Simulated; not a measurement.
# Li3PrCu2, r2SCAN: a self-consistent calculation at fixed positions

Program: an electronic-structure code (development build), plane waves with its own PAW datasets. The cell is a known structure type with other elements put in, then strained and with its atoms displaced. It was generated, and needn't be a real material.

## Input

Lengths are in Å, energies in eV and positions fractional. Keys for the starting density, mixing and convergence are left out.

```yaml
crystal:
  lattice:
    - [2.04942, 3.554054, -0.052833]
    - [-2.064564, 3.562797, 0.016895]
    - [-0.11108, -0.033054, 6.564506]
  atoms:
    - { symbol: Li, position: [0.334457, 0.344197, 0.65006] }
    - { symbol: Li, position: [0.65273, 0.674663, 0.366012] }
    - { symbol: Li, position: [0.010326, 0.006669, 0.490355] }
    - { symbol: Pr, position: [0.985815, 0.022408, 0.002653] }
    - { symbol: Cu, position: [0.332875, 0.343118, 0.234962] }
    - { symbol: Cu, position: [0.7066, 0.67578, 0.751908] }
kpoints:
  mp_grid: { grid: [5, 5, 3], shift: [0.0, 0.5, 0.5] }
magnetization:
  spin_polarized: false
scf:
  occupations: { method: fermi_dirac }
  lower_state_search: standard
hamiltonian:
  pseudopotentials: { kind: paw }
  xc: r2scan
basis:
  ecutwfc: 500
```

## Result

- Free energy: -20824.4237 eV per cell, -3470.7373 eV per atom (its zero depends on the PAW datasets)
- Energy extrapolated to zero smearing: -20824.2250 eV per cell
- Valence electrons: 60
- k-points at the start of the run: 38
- Spin: not polarised

Electrons near each atom are the smooth valence density's integral over a sphere (radii in Å: Li 1.40, Pr 1.40, Cu 1.40). The spheres may overlap, only waves up to 11 Å⁻¹ are summed, and the values aren't ionic charges.

| Atom | Electrons |
|---|---|
| Li 1 | 2.99 |
| Li 2 | 2.99 |
| Li 3 | 2.76 |
| Pr 4 | 10.44 |
| Cu 5 | 18.56 |
| Cu 6 | 18.55 |

Long-wave Fourier components of the smooth valence density, as its integral over the cell times exp(-iG·r), in electrons:

| h k l | d, Å | Re | Im |
|---|---|---|---|
| 0 0 1 | 6.561 | 6.60 | -0.09 |
| 0 1 0 | 3.567 | -8.92 | 0.00 |
| 1 1 0 | 3.558 | -11.6 | 2.93 |
| 1 0 0 | 3.554 | -5.33 | 1.89 |
| 0 0 2 | 3.281 | -22.7 | -2.40 |
| 1 0 -1 | 3.171 | 29.3 | -3.72 |
| 0 1 1 | 3.167 | -18.8 | -0.91 |
| 1 1 -1 | 3.141 | -16.2 | 5.72 |
| 1 1 1 | 3.115 | 24.8 | -3.43 |
| 0 1 -1 | 3.103 | 27.2 | -3.00 |
| 1 0 1 | 3.081 | -20.1 | 2.70 |
| 1 0 -2 | 2.453 | 21.0 | -1.97 |
| 0 1 2 | 2.445 | 13.7 | 0.05 |
| 1 1 -2 | 2.424 | 15.8 | -4.13 |

This state isn't known to be the ground state.
